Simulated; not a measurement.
# S4Ag4Cu4, r2SCAN +U: a self-consistent calculation at fixed positions

Program: an electronic-structure code (development build), plane waves with its own PAW datasets. The cell matches entry 8103391 of the Crystallography Open Database, at 0.986 times its volume per atom.

## Input

Lengths are in Å, energies in eV and positions fractional. Keys for the starting density, mixing and convergence are left out.

```yaml
crystal:
  lattice:
    - [4.04041961, 0.0, 0.0]
    - [0.0, 6.62788045, 0.0]
    - [0.0, 0.0, -7.95146618]
  atoms:
    - { symbol: S, position: [0.0, 0.8, 0.75] }
    - { symbol: S, position: [0.5, 0.3, 0.75] }
    - { symbol: S, position: [0.0, 0.2, 0.25] }
    - { symbol: S, position: [0.5, 0.7, 0.25] }
    - { symbol: Ag, position: [0.0, 0.0, 0.0] }
    - { symbol: Ag, position: [0.5, 0.5, 0.0] }
    - { symbol: Ag, position: [0.0, 0.0, 0.5] }
    - { symbol: Ag, position: [0.5, 0.5, 0.5] }
    - { symbol: Cu, position: [0.0, 0.46, 0.75] }
    - { symbol: Cu, position: [0.5, 0.96, 0.75] }
    - { symbol: Cu, position: [0.0, 0.54, 0.25] }
    - { symbol: Cu, position: [0.5, 0.04, 0.25] }
kpoints:
  mp_grid: { grid: [5, 3, 3], shift: [0.5, 0.0, 0.5] }
magnetization:
  spin_polarized: true
scf:
  occupations: { method: fermi_dirac }
hamiltonian:
  pseudopotentials: { kind: paw }
  xc: r2scan
  hubbard: { projectors: atomic, sites: [{ species: Cu, l: d, u_eff: 3.32 }] }
basis:
  ecutwfc: 500
```

## Result

- Free energy: -60565.1909 eV per cell, -5047.0992 eV per atom (its zero depends on the PAW datasets)
- Energy extrapolated to zero smearing: -60565.1906 eV per cell
- Valence electrons: 176
- k-points at the start of the run: 12
- Spin: collinear, with every site's spin moment under 0.01 μB

Electrons near each atom are the smooth valence density's integral over a sphere (radii in Å: S 1.32, Ag 1.40, Cu 1.40). The spheres may overlap, only waves up to 11 Å⁻¹ are summed, and the values aren't ionic charges.

| Atom | Electrons |
|---|---|
| S 1 | 5.59 |
| S 2 | 5.59 |
| S 3 | 5.59 |
| S 4 | 5.59 |
| Ag 5 | 18.08 |
| Ag 6 | 18.08 |
| Ag 7 | 18.08 |
| Ag 8 | 18.08 |
| Cu 9 | 18.77 |
| Cu 10 | 18.77 |
| Cu 11 | 18.77 |
| Cu 12 | 18.77 |

Long-wave Fourier components of the smooth valence density, as its integral over the cell times exp(-iG·r), in electrons:

| h k l | d, Å | Re | Im |
|---|---|---|---|
| 0 0 2 | 3.976 | -20.4 | 0.00 |
| 1 1 0 | 3.450 | -0.58 | 0.00 |
| 1 -1 0 | 3.450 | -0.58 | 0.00 |
| 0 2 0 | 3.314 | 97.4 | 0.00 |
| 1 1 1 | 3.165 | 4.04 | 0.00 |
| 1 1 -1 | 3.165 | -4.04 | 0.00 |
| 1 -1 1 | 3.165 | -4.04 | 0.00 |
| 1 -1 -1 | 3.165 | 4.04 | 0.00 |
| 0 2 1 | 3.059 | -34.7 | 0.00 |
| 0 2 -1 | 3.059 | 34.7 | 0.00 |
| 1 1 2 | 2.606 | 95.6 | 0.00 |
| 1 1 -2 | 2.606 | 95.6 | 0.00 |
| 1 -1 2 | 2.606 | 95.6 | 0.00 |
| 1 -1 -2 | 2.606 | 95.6 | 0.00 |

This state isn't known to be the ground state.
